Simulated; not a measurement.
# Pb4Mg4Ba2, PBE: a self-consistent calculation at fixed positions

Program: an electronic-structure code (development build), plane waves with its own PAW datasets. The cell is strained, with displaced atoms. It was generated, and needn't be a real material.

## Input

Lengths are in Å, energies in eV and positions fractional. Keys for the starting density, mixing and convergence are left out.

```yaml
crystal:
  lattice:
    - [4.740933, -0.001624, 0.161536]
    - [-0.001624, 4.88509, -0.024928]
    - [0.391241, -0.060376, 12.30465]
  atoms:
    - { symbol: Pb, position: [0.93159, 0.500481, 0.852737] }
    - { symbol: Pb, position: [0.435783, 0.010366, 0.160128] }
    - { symbol: Mg, position: [0.995851, 0.954384, 0.993711] }
    - { symbol: Mg, position: [0.443456, 0.594879, 0.067819] }
    - { symbol: Mg, position: [0.953702, 0.483573, 0.641243] }
    - { symbol: Mg, position: [0.558415, 0.998636, 0.355852] }
    - { symbol: Ba, position: [0.949168, 0.461132, 0.234655] }
    - { symbol: Ba, position: [0.482435, 0.015752, 0.763622] }
    - { symbol: Pb, position: [0.976456, 0.979013, 0.508458] }
    - { symbol: Pb, position: [0.539879, 0.497044, 0.480903] }
kpoints:
  mp_grid: { grid: [4, 4, 2], shift: [0.5, 0.5, 0.0] }
magnetization:
  spin_polarized: false
scf:
  occupations: { method: fermi_dirac }
  lower_state_search: "off"
hamiltonian:
  pseudopotentials: { kind: paw }
  xc: pbe
basis:
  ecutwfc: 420
```

## Result

- Free energy: -67220.0667 eV per cell, -6722.0067 eV per atom (its zero depends on the PAW datasets)
- Energy extrapolated to zero smearing: -67220.0207 eV per cell
- Valence electrons: 116
- k-points at the start of the run: 16
- Spin: not polarised

Electrons near each atom are the smooth valence density's integral over a sphere (radii in Å: Pb 1.40, Mg 1.40, Ba 1.40). The spheres may overlap, only waves up to 11 Å⁻¹ are summed, and the values aren't ionic charges.

| Atom | Electrons |
|---|---|
| Pb 1 | 12.21 |
| Pb 2 | 12.42 |
| Mg 3 | 8.88 |
| Mg 4 | 9.18 |
| Mg 5 | 9.04 |
| Mg 6 | 9.14 |
| Ba 7 | 7.46 |
| Ba 8 | 7.38 |
| Pb 9 | 12.13 |
| Pb 10 | 12.14 |

Long-wave Fourier components of the smooth valence density, as its integral over the cell times exp(-iG·r), in electrons:

| h k l | d, Å | Re | Im |
|---|---|---|---|
| 0 0 1 | 12.284 | -3.35 | -5.22 |
| 0 0 2 | 6.142 | 11.2 | -3.94 |
| 0 1 0 | 4.885 | 1.16 | 4.75 |
| 1 0 0 | 4.733 | 0.57 | 8.43 |
| 0 1 -1 | 4.555 | 0.05 | 19.0 |
| 0 1 1 | 4.524 | 2.06 | -8.22 |
| 1 0 1 | 4.518 | -3.60 | 12.5 |
| 1 0 -1 | 4.322 | 6.14 | -30.7 |
| 0 0 3 | 4.095 | -16.0 | -5.90 |
| 1 0 2 | 3.874 | -4.60 | 3.36 |
| 0 1 -2 | 3.842 | -0.24 | 6.53 |
| 0 1 2 | 3.805 | 3.27 | 9.90 |
| 1 0 -2 | 3.635 | 14.4 | -2.27 |
| 1 -1 0 | 3.400 | -9.53 | -5.18 |

This state isn't known to be the ground state.
